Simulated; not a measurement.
# As2ReZn2, a composed functional: a self-consistent calculation at fixed positions

Program: an electronic-structure code (development build), plane waves with its own PAW datasets. The cell is a known structure type with other elements put in, at an estimated volume. It was generated, and needn't be a real material.

## Input

Lengths are in Å, energies in eV and positions fractional. Keys for the starting density, mixing and convergence are left out.

```yaml
crystal:
  lattice:
    - [3.957611, 0.0, 0.0]
    - [-1.978806, 3.427394, 0.0]
    - [0.0, 0.0, 6.665751]
  atoms:
    - { symbol: As, position: [0.3333, 0.6667, 0.2583] }
    - { symbol: As, position: [0.6667, 0.3333, 0.7417] }
    - { symbol: Re, position: [0.0, 0.0, 0.0] }
    - { symbol: Zn, position: [0.3333, 0.6667, 0.6303] }
    - { symbol: Zn, position: [0.6667, 0.3333, 0.3697] }
kpoints:
  mp_grid: { grid: [3, 3, 2], shift: [0, 0, 0] }
magnetization:
  spin_polarized: false
scf:
  occupations: { method: fermi_dirac }
hamiltonian:
  pseudopotentials: { kind: paw }
  xc:
    exchange: pbe
    correlation: pbe
    exx: { coeff: 0.196, omega: 0.188 }
basis:
  ecutwfc: 420
```

## Result

The hybrid ran on the mesh above. Its free energy and density were then corrected to a 5×5×3 mesh, by adding the change that a PBE run showed between the two meshes.

- Free energy: -27216.7852 eV per cell, -5443.3570 eV per atom (its zero depends on the PAW datasets)
- Valence electrons: 69
- k-points at the start of the run: 8
- Spin: not polarised

Electrons near each atom are the smooth valence density's integral over a sphere (radii in Å: As 1.40, Re 1.40, Zn 1.40). The spheres may overlap, only waves up to 11 Å⁻¹ are summed, and the values aren't ionic charges.

| Atom | Electrons |
|---|---|
| As 1 | 14.33 |
| As 2 | 14.33 |
| Re 3 | 13.17 |
| Zn 4 | 11.52 |
| Zn 5 | 11.52 |

Long-wave Fourier components of the smooth valence density, as its integral over the cell times exp(-iG·r), in electrons:

| h k l | d, Å | Re | Im |
|---|---|---|---|
| 0 0 1 | 6.666 | -3.27 | 0.00 |
| 0 1 0 | 3.427 | -10.6 | 0.00 |
| 1 0 0 | 3.427 | -10.6 | 0.00 |
| 1 -1 0 | 3.427 | -10.6 | 0.00 |
| 0 0 2 | 3.333 | -13.4 | 0.00 |
| 0 1 1 | 3.048 | 21.5 | 0.00 |
| 0 1 -1 | 3.048 | 7.84 | 0.00 |
| 1 0 1 | 3.048 | 7.84 | 0.00 |
| 1 0 -1 | 3.048 | 21.5 | 0.00 |
| 1 -1 1 | 3.048 | 21.5 | 0.00 |
| 1 -1 -1 | 3.048 | 7.85 | 0.00 |
| 0 1 2 | 2.389 | 26.0 | 0.00 |
| 0 1 -2 | 2.389 | 3.93 | 0.00 |
| 1 0 2 | 2.389 | 3.93 | 0.00 |

This state isn't known to be the ground state.
